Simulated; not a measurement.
# La2Be2As2O2, PBE: a self-consistent calculation at fixed positions

Program: an electronic-structure code (development build), plane waves with its own PAW datasets. The cell is a known structure type with other elements put in, at an estimated volume. It was generated, and needn't be a real material.

## Input

Lengths are in Å, energies in eV and positions fractional. Keys for the starting density, mixing and convergence are left out.

```yaml
crystal:
  lattice:
    - [3.98913, 0.0, 0.0]
    - [0.0, 3.98913, 0.0]
    - [0.0, 0.0, 8.870514]
  atoms:
    - { symbol: La, position: [0.25, 0.25, 0.1365] }
    - { symbol: La, position: [0.75, 0.75, 0.8635] }
    - { symbol: Be, position: [0.75, 0.25, 0.5] }
    - { symbol: Be, position: [0.25, 0.75, 0.5] }
    - { symbol: As, position: [0.25, 0.25, 0.6625] }
    - { symbol: As, position: [0.75, 0.75, 0.3375] }
    - { symbol: O, position: [0.75, 0.25, 0.0] }
    - { symbol: O, position: [0.25, 0.75, 0.0] }
kpoints:
  mp_grid: { grid: [5, 5, 2], shift: [0.5, 0.5, 0.5] }
magnetization:
  spin_polarized: false
scf:
  occupations: { method: fermi_dirac }
  lower_state_search: "off"
hamiltonian:
  pseudopotentials: { kind: paw }
  xc: pbe
basis:
  ecutwfc: 420
```

## Result

- Free energy: -23542.4481 eV per cell, -2942.8060 eV per atom (its zero depends on the PAW datasets)
- Energy extrapolated to zero smearing: -23542.4481 eV per cell
- Valence electrons: 68
- k-points at the start of the run: 6
- Spin: not polarised

Electrons near each atom are the smooth valence density's integral over a sphere (radii in Å: La 1.40, Be 1.31, As 1.40, O 0.95). The spheres may overlap, only waves up to 11 Å⁻¹ are summed, and the values aren't ionic charges.

| Atom | Electrons |
|---|---|
| La 1 | 8.35 |
| La 2 | 8.35 |
| Be 3 | 1.65 |
| Be 4 | 1.65 |
| As 5 | 14.16 |
| As 6 | 14.16 |
| O 7 | 5.75 |
| O 8 | 5.75 |

Long-wave Fourier components of the smooth valence density, as its integral over the cell times exp(-iG·r), in electrons:

| h k l | d, Å | Re | Im |
|---|---|---|---|
| 0 0 1 | 8.870 | 5.92 | 0.00 |
| 0 0 2 | 4.435 | -0.16 | 0.00 |
| 0 1 1 | 3.638 | 11.3 | 0.00 |
| 0 1 -1 | 3.638 | -11.3 | 0.00 |
| 1 0 1 | 3.638 | 11.3 | 0.00 |
| 1 0 -1 | 3.638 | -11.3 | 0.00 |
| 0 1 2 | 2.966 | -25.8 | 0.00 |
| 0 1 -2 | 2.966 | 25.8 | 0.00 |
| 1 0 2 | 2.966 | -25.8 | 0.00 |
| 1 0 -2 | 2.966 | 25.8 | 0.00 |
| 0 0 3 | 2.957 | 21.3 | 0.00 |
| 1 1 0 | 2.821 | -17.0 | 0.00 |
| 1 -1 0 | 2.821 | 17.0 | 0.00 |
| 1 1 1 | 2.688 | 13.1 | 0.00 |

This state isn't known to be the ground state.
